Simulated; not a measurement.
# Cu2CaS2, r2SCAN: a self-consistent calculation at fixed positions

Program: an electronic-structure code (development build), plane waves with its own PAW datasets. The cell matches entry 4001658 of the Crystallography Open Database, at 0.960 times its volume per atom.

## Input

Lengths are in Å, energies in eV and positions fractional. Keys for the starting density, mixing and convergence are left out.

```yaml
crystal:
  lattice:
    - [3.88727503, 0.0, 0.0]
    - [-1.94363752, 3.36647884, 0.0]
    - [0.0, 0.0, 6.4357094]
  atoms:
    - { symbol: Cu, position: [0.3333, 0.6667, 0.37649] }
    - { symbol: Cu, position: [0.6667, 0.3333, 0.62351] }
    - { symbol: Ca, position: [0.0, 0.0, 0.0] }
    - { symbol: S, position: [0.3333, 0.6667, 0.7463] }
    - { symbol: S, position: [0.6667, 0.3333, 0.2537] }
kpoints:
  mp_grid: { grid: [5, 5, 3], shift: [0.0, 0.0, 0.0] }
magnetization:
  spin_polarized: true
scf:
  occupations: { method: fermi_dirac }
hamiltonian:
  pseudopotentials: { kind: paw }
  xc: r2scan
basis:
  ecutwfc: 500
```

## Result

- Free energy: -16901.2639 eV per cell, -3380.2528 eV per atom (its zero depends on the PAW datasets)
- Energy extrapolated to zero smearing: -16901.2639 eV per cell
- Valence electrons: 60
- k-points at the start of the run: 24
- Spin: collinear, with every site's spin moment under 0.01 μB

Electrons near each atom are the smooth valence density's integral over a sphere (radii in Å: Cu 1.40, Ca 1.40, S 1.32). The spheres may overlap, only waves up to 11 Å⁻¹ are summed, and the values aren't ionic charges.

| Atom | Electrons |
|---|---|
| Cu 1 | 18.68 |
| Cu 2 | 18.68 |
| Ca 3 | 8.51 |
| S 4 | 5.56 |
| S 5 | 5.56 |

Long-wave Fourier components of the smooth valence density, as its integral over the cell times exp(-iG·r), in electrons:

| h k l | d, Å | Re | Im |
|---|---|---|---|
| 0 0 1 | 6.436 | -17.1 | 0.00 |
| 1 -1 0 | 3.366 | -12.3 | 0.00 |
| 1 0 0 | 3.366 | -12.3 | 0.00 |
| 0 1 0 | 3.366 | -12.3 | 0.00 |
| 0 0 2 | 3.218 | 0.54 | 0.00 |
| 1 -1 1 | 2.983 | 29.1 | 0.00 |
| 1 -1 -1 | 2.983 | 2.88 | 0.00 |
| 1 0 1 | 2.983 | 2.87 | 0.00 |
| 1 0 -1 | 2.983 | 29.1 | 0.00 |
| 0 1 1 | 2.983 | 29.1 | 0.00 |
| 0 1 -1 | 2.983 | 2.87 | 0.00 |
| 1 -1 2 | 2.326 | -16.4 | 0.00 |
| 1 -1 -2 | 2.326 | 27.6 | 0.00 |
| 1 0 2 | 2.326 | 27.6 | 0.00 |

This state isn't known to be the ground state.
